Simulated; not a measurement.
# B3PO7, r2SCAN: a self-consistent calculation at fixed positions

Program: an electronic-structure code (development build), plane waves with its own PAW datasets. The cell is a known structure type with other elements put in, at an estimated volume. It was generated, and needn't be a real material.

## Input

Lengths are in Å, energies in eV and positions fractional. Keys for the starting density, mixing and convergence are left out.

```yaml
crystal:
  lattice:
    - [3.559704, 2.055193, 2.024611]
    - [-3.559704, 2.055193, 2.024611]
    - [0.0, -4.110395, 2.024611]
  atoms:
    - { symbol: B, position: [0.54154, 0.15132, 0.54154] }
    - { symbol: B, position: [0.54154, 0.54154, 0.15132] }
    - { symbol: B, position: [0.15132, 0.54154, 0.54154] }
    - { symbol: P, position: [0.0, 0.0, 0.0] }
    - { symbol: O, position: [0.234, 0.234, 0.234] }
    - { symbol: O, position: [0.3898, 0.7683, 0.3898] }
    - { symbol: O, position: [0.3898, 0.3898, 0.7683] }
    - { symbol: O, position: [0.7683, 0.3898, 0.3898] }
    - { symbol: O, position: [0.8332, 0.1523, 0.8332] }
    - { symbol: O, position: [0.8332, 0.8332, 0.1523] }
    - { symbol: O, position: [0.1523, 0.8332, 0.8332] }
kpoints:
  mp_grid: { grid: [4, 4, 4], shift: [0.5, 0.5, 0.5] }
magnetization:
  spin_polarized: false
scf:
  occupations: { method: fermi_dirac }
  lower_state_search: "off"
hamiltonian:
  pseudopotentials: { kind: paw }
  xc: r2scan
total_charge: -1
basis:
  ecutwfc: 500
```

## Result

- Free energy: -5193.4295 eV per cell, -472.1300 eV per atom (its zero depends on the PAW datasets)
- Energy extrapolated to zero smearing: -5193.3838 eV per cell
- Valence electrons: 57
- k-points at the start of the run: 10
- Spin: not polarised

Electrons near each atom are the smooth valence density's integral over a sphere (radii in Å: B 1.15, P 1.39, O 0.95). The spheres may overlap, only waves up to 11 Å⁻¹ are summed, and the values aren't ionic charges.

| Atom | Electrons |
|---|---|
| B 1 | 3.11 |
| B 2 | 3.11 |
| B 3 | 3.11 |
| P 4 | 13.82 |
| O 5 | 6.20 |
| O 6 | 5.81 |
| O 7 | 5.81 |
| O 8 | 5.81 |
| O 9 | 6.24 |
| O 10 | 6.24 |
| O 11 | 6.24 |

Long-wave Fourier components of the smooth valence density, as its integral over the cell times exp(-iG·r), in electrons:

| h k l | d, Å | Re | Im |
|---|---|---|---|
| 0 1 0 | 4.327 | 1.80 | -2.44 |
| 0 0 1 | 4.327 | 1.80 | -2.44 |
| 1 0 0 | 4.327 | 1.80 | -2.44 |
| 0 1 -1 | 3.560 | 4.94 | 0.00 |
| 1 -1 0 | 3.560 | 4.94 | 0.00 |
| 1 0 -1 | 3.560 | 4.94 | 0.00 |
| 1 -1 1 | 2.749 | 9.48 | -3.84 |
| 1 -1 -1 | 2.749 | 9.48 | 3.84 |
| 1 1 -1 | 2.749 | 9.48 | -3.84 |
| 0 1 1 | 2.724 | 8.98 | 1.95 |
| 1 0 1 | 2.724 | 8.98 | 1.95 |
| 1 1 0 | 2.724 | 8.98 | 1.95 |
| 1 -2 0 | 2.176 | -1.41 | 4.98 |
| 0 1 -2 | 2.176 | -1.41 | 4.98 |

This state isn't known to be the ground state.
